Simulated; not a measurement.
# AuCrS2, a composed functional +U: a self-consistent calculation at fixed positions

Program: an electronic-structure code (development build), plane waves with its own PAW datasets. The cell is strained, with displaced atoms. It was generated, and needn't be a real material.

## Input

Lengths are in Å, energies in eV and positions fractional. Keys for the starting density, mixing and convergence are left out.

```yaml
crystal:
  lattice:
    - [1.730391, 3.049837, -0.028462]
    - [-1.742158, 3.056631, 0.013477]
    - [-1.824398, 1.003363, 7.15037]
  atoms:
    - { symbol: Au, position: [0.902759, 0.300504, 0.489091] }
    - { symbol: Cr, position: [0.402025, 0.393403, 0.01258] }
    - { symbol: S, position: [0.932643, 0.057358, 0.838641] }
    - { symbol: S, position: [0.582726, 0.621526, 0.180107] }
kpoints:
  mp_grid: { grid: [6, 6, 3], shift: [0.5, 0.0, 0.5] }
magnetization:
  spin_polarized: false
scf:
  occupations: { method: fermi_dirac }
  lower_state_search: "off"
hamiltonian:
  pseudopotentials: { kind: paw }
  xc: { exchange: slater, correlation: lyp }
  hubbard:
    projectors: all-electron-ortho-atomic
    sites: [{ species: Cr, l: d, u_eff: 3.65 }]
basis:
  ecutwfc: 420
```

## Result

- Free energy: -17758.9402 eV per cell, -4439.7351 eV per atom (its zero depends on the PAW datasets)
- Energy extrapolated to zero smearing: -17758.9030 eV per cell
- Valence electrons: 45
- k-points at the start of the run: 54
- Spin: not polarised

Electrons near each atom are the smooth valence density's integral over a sphere (radii in Å: Au 1.40, Cr 1.40, S 1.32). The spheres may overlap, only waves up to 11 Å⁻¹ are summed, and the values aren't ionic charges.

| Atom | Electrons |
|---|---|
| Au 1 | 17.76 |
| Cr 2 | 14.31 |
| S 3 | 5.50 |
| S 4 | 5.86 |

Eigenvalues of the Hubbard occupation matrices (for one spin):

- Cr 2 3d: 0.28 0.41 0.44 0.64 0.86

Long-wave Fourier components of the smooth valence density, as its integral over the cell times exp(-iG·r), in electrons:

| h k l | d, Å | Re | Im |
|---|---|---|---|
| 0 0 1 | 7.130 | 0.46 | -2.47 |
| 0 0 2 | 3.565 | 19.9 | 0.64 |
| 1 1 0 | 3.025 | 9.53 | -4.42 |
| 0 1 1 | 3.001 | -2.11 | 10.1 |
| 1 0 0 | 2.974 | 1.83 | 3.55 |
| 1 1 1 | 2.932 | -1.26 | 19.8 |
| 1 0 -1 | 2.918 | -16.8 | -14.5 |
| 0 1 0 | 2.895 | -10.2 | -15.5 |
| 1 1 -1 | 2.657 | 2.80 | 16.6 |
| 0 1 2 | 2.653 | -7.52 | -12.0 |
| 1 0 1 | 2.599 | -14.8 | -6.85 |
| 1 0 -2 | 2.491 | 2.92 | -4.82 |
| 1 1 2 | 2.479 | 5.21 | 0.77 |
| 0 1 -1 | 2.448 | -3.41 | 1.20 |

This state isn't known to be the ground state.
